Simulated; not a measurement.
# P2Sr2Ag2, PBE: a self-consistent calculation at fixed positions

Program: an electronic-structure code (development build), plane waves with its own PAW datasets. The cell is strained, with displaced atoms. It was generated, and needn't be a real material.

## Input

Lengths are in Å, energies in eV and positions fractional. Keys for the starting density, mixing and convergence are left out.

```yaml
crystal:
  lattice:
    - [4.408079, -0.038493, -0.127958]
    - [-2.237375, 3.787787, -0.037446]
    - [-0.238852, -0.218612, 8.362011]
  atoms:
    - { symbol: P, position: [0.3739, 0.684876, 0.237432] }
    - { symbol: P, position: [0.64667, 0.373185, 0.747188] }
    - { symbol: Sr, position: [0.012783, 0.977931, 0.023045] }
    - { symbol: Sr, position: [0.991937, 0.035164, 0.488186] }
    - { symbol: Ag, position: [0.358216, 0.696128, 0.734729] }
    - { symbol: Ag, position: [0.594707, 0.326478, 0.236657] }
kpoints:
  mp_grid: { grid: [5, 5, 2], shift: [0.0, 0.5, 0.0] }
magnetization:
  spin_polarized: false
scf:
  occupations: { method: fermi_dirac }
  lower_state_search: "off"
hamiltonian:
  pseudopotentials: { kind: paw }
  xc: pbe
basis:
  ecutwfc: 420
```

## Result

- Free energy: -23784.4945 eV per cell, -3964.0824 eV per atom (its zero depends on the PAW datasets)
- Energy extrapolated to zero smearing: -23784.4873 eV per cell
- Valence electrons: 68
- k-points at the start of the run: 26
- Spin: not polarised

Electrons near each atom are the smooth valence density's integral over a sphere (radii in Å: P 1.39, Sr 1.40, Ag 1.40). The spheres may overlap, only waves up to 11 Å⁻¹ are summed, and the values aren't ionic charges.

| Atom | Electrons |
|---|---|
| P 1 | 4.76 |
| P 2 | 4.54 |
| Sr 3 | 8.10 |
| Sr 4 | 8.05 |
| Ag 5 | 18.22 |
| Ag 6 | 18.37 |

Long-wave Fourier components of the smooth valence density, as the integral over the cell of the density times exp(-iG·r), in electrons:

| h k l | d, Å | Re | Im |
|---|---|---|---|
| 0 0 1 | 8.342 | 0.00 | -1.86 |
| 0 0 2 | 4.171 | -23.6 | -6.95 |
| 1 -1 0 | 3.833 | 0.72 | -1.91 |
| 1 0 0 | 3.768 | -13.1 | -3.13 |
| 0 1 0 | 3.764 | -3.04 | 0.95 |
| 1 0 -1 | 3.537 | -15.1 | -1.02 |
| 1 -1 -1 | 3.514 | 21.5 | 1.57 |
| 0 1 -1 | 3.502 | 21.2 | -0.03 |
| 1 -1 1 | 3.453 | -20.3 | -10.9 |
| 0 1 1 | 3.364 | -21.1 | -0.23 |
| 1 0 1 | 3.339 | 14.3 | 2.60 |
| 1 0 -2 | 2.909 | 29.4 | -0.44 |
| 0 1 -2 | 2.872 | 18.8 | -2.59 |
| 1 -1 -2 | 2.856 | 17.0 | 1.11 |

This state isn't known to be the ground state.
